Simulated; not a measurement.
# GeI4, a composed functional: a self-consistent calculation at fixed positions

Program: an electronic-structure code (development build), plane waves with its own PAW datasets. The cell is a known structure type with other elements put in, at an estimated volume. It was generated, and needn't be a real material.

## Input

Lengths are in Å, energies in eV and positions fractional. Keys for the starting density, mixing and convergence are left out.

```yaml
crystal:
  lattice:
    - [5.958928, 0.0, 0.0]
    - [0.0, 5.958928, 0.0]
    - [0.0, 0.0, 5.958928]
  atoms:
    - { symbol: Ge, position: [0.0, 0.0, 0.0] }
    - { symbol: I, position: [0.25, 0.25, 0.25] }
    - { symbol: I, position: [0.75, 0.75, 0.25] }
    - { symbol: I, position: [0.25, 0.75, 0.75] }
    - { symbol: I, position: [0.75, 0.25, 0.75] }
kpoints:
  mp_grid: { grid: [3, 3, 3], shift: [0.5, 0.5, 0.5] }
magnetization:
  spin_polarized: false
scf:
  occupations: { method: gaussian, width: 0.0373 }
  lower_state_search: "off"
hamiltonian:
  pseudopotentials: { kind: paw }
  xc: { exchange: { b88: 0.77, rpw86: 0.23 }, correlation: pbesol }
basis:
  ecutwfc: 420
```

## Result

- Free energy: -34525.3748 eV per cell, -6905.0750 eV per atom (its zero depends on the PAW datasets)
- Energy extrapolated to zero smearing: -34525.3748 eV per cell
- Valence electrons: 82
- k-points at the start of the run: 4
- Spin: not polarised

Electrons near each atom are the smooth valence density's integral over a sphere (radii in Å: Ge 1.40, I 1.40). The spheres may overlap, only waves up to 11 Å⁻¹ are summed, and the values aren't ionic charges.

| Atom | Electrons |
|---|---|
| Ge 1 | 12.84 |
| I 2 | 15.06 |
| I 3 | 15.06 |
| I 4 | 15.06 |
| I 5 | 15.06 |

Long-wave Fourier components of the smooth valence density, as the integral over the cell of the density times exp(-iG·r), in electrons:

| h k l | d, Å | Re | Im |
|---|---|---|---|
| 0 0 1 | 5.959 | 12.4 | 0.00 |
| 0 1 0 | 5.959 | 12.4 | 0.00 |
| 1 0 0 | 5.959 | 12.4 | 0.00 |
| 0 1 1 | 4.214 | 10.9 | 0.00 |
| 0 1 -1 | 4.214 | 10.9 | 0.00 |
| 1 0 1 | 4.214 | 10.9 | 0.00 |
| 1 0 -1 | 4.214 | 10.9 | 0.00 |
| 1 1 0 | 4.214 | 10.9 | 0.00 |
| 1 -1 0 | 4.214 | 10.9 | 0.00 |
| 1 1 1 | 3.440 | 10.3 | 45.0 |
| 1 1 -1 | 3.440 | 10.3 | -45.0 |
| 1 -1 1 | 3.440 | 10.3 | -45.0 |
| 1 -1 -1 | 3.440 | 10.3 | 45.0 |
| 0 0 2 | 2.979 | -30.6 | 0.00 |

This state isn't known to be the ground state.
